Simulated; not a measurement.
# Br2O2Tb2, r2SCAN: a self-consistent calculation at fixed positions

Program: an electronic-structure code (development build), plane waves with its own PAW datasets. The cell is a known structure type with other elements put in, at an estimated volume. It was generated, and needn't be a real material.

## Input

Lengths are in Å, energies in eV and positions fractional. Keys for the starting density, mixing and convergence are left out.

```yaml
crystal:
  lattice:
    - [3.743373, 0.0, 0.0]
    - [0.0, 4.169108, 0.0]
    - [0.0, 0.0, 9.172608]
  atoms:
    - { symbol: Br, position: [0.25, 0.25, 0.16758] }
    - { symbol: Br, position: [0.75, 0.75, 0.83242] }
    - { symbol: O, position: [0.75, 0.75, 0.4679] }
    - { symbol: O, position: [0.25, 0.25, 0.5321] }
    - { symbol: Tb, position: [0.75, 0.25, 0.39341] }
    - { symbol: Tb, position: [0.25, 0.75, 0.60659] }
kpoints:
  mp_grid: { grid: [5, 4, 2], shift: [0.0, 0.5, 0.0] }
magnetization:
  spin_polarized: false
scf:
  occupations: { method: fermi_dirac }
  lower_state_search: standard
hamiltonian:
  pseudopotentials: { kind: paw }
  xc: r2scan
basis:
  ecutwfc: 500
```

## Result

- Free energy: -26638.0136 eV per cell, -4439.6689 eV per atom (its zero depends on the PAW datasets)
- Energy extrapolated to zero smearing: -26638.0127 eV per cell
- Valence electrons: 64
- k-points at the start of the run: 20 (the crystal's symmetry wasn't imposed)
- Spin: not polarised

Electrons near each atom are the smooth valence density's integral over a sphere (radii in Å: Br 1.40, O 0.95, Tb 1.40). The spheres may overlap, only waves up to 11 Å⁻¹ are summed, and the values aren't ionic charges.

| Atom | Electrons |
|---|---|
| Br 1 | 6.15 |
| Br 2 | 6.15 |
| O 3 | 5.80 |
| O 4 | 5.80 |
| Tb 5 | 16.97 |
| Tb 6 | 16.97 |

Long-wave Fourier components of the smooth valence density, as the integral over the cell of the density times exp(-iG·r), in electrons:

| h k l | d, Å | Re | Im |
|---|---|---|---|
| 0 0 1 | 9.173 | -32.8 | 0.00 |
| 0 0 2 | 4.586 | 11.8 | 0.00 |
| 0 1 1 | 3.796 | -21.8 | 0.00 |
| 0 1 -1 | 3.796 | 21.8 | 0.00 |
| 1 0 1 | 3.466 | 11.4 | 0.00 |
| 1 0 -1 | 3.466 | -11.4 | 0.00 |
| 0 1 2 | 3.085 | 14.3 | 0.00 |
| 0 1 -2 | 3.085 | -14.3 | 0.00 |
| 0 0 3 | 3.058 | -3.71 | 0.00 |
| 1 0 2 | 2.900 | -30.1 | 0.00 |
| 1 0 -2 | 2.900 | 30.1 | 0.00 |
| 1 1 0 | 2.785 | 8.15 | 0.00 |
| 1 -1 0 | 2.785 | -8.15 | 0.00 |
| 1 1 1 | 2.665 | -10.3 | -0.01 |

This state isn't known to be the ground state. Spin polarisation was switched off, and a magnetic state may lie much lower.
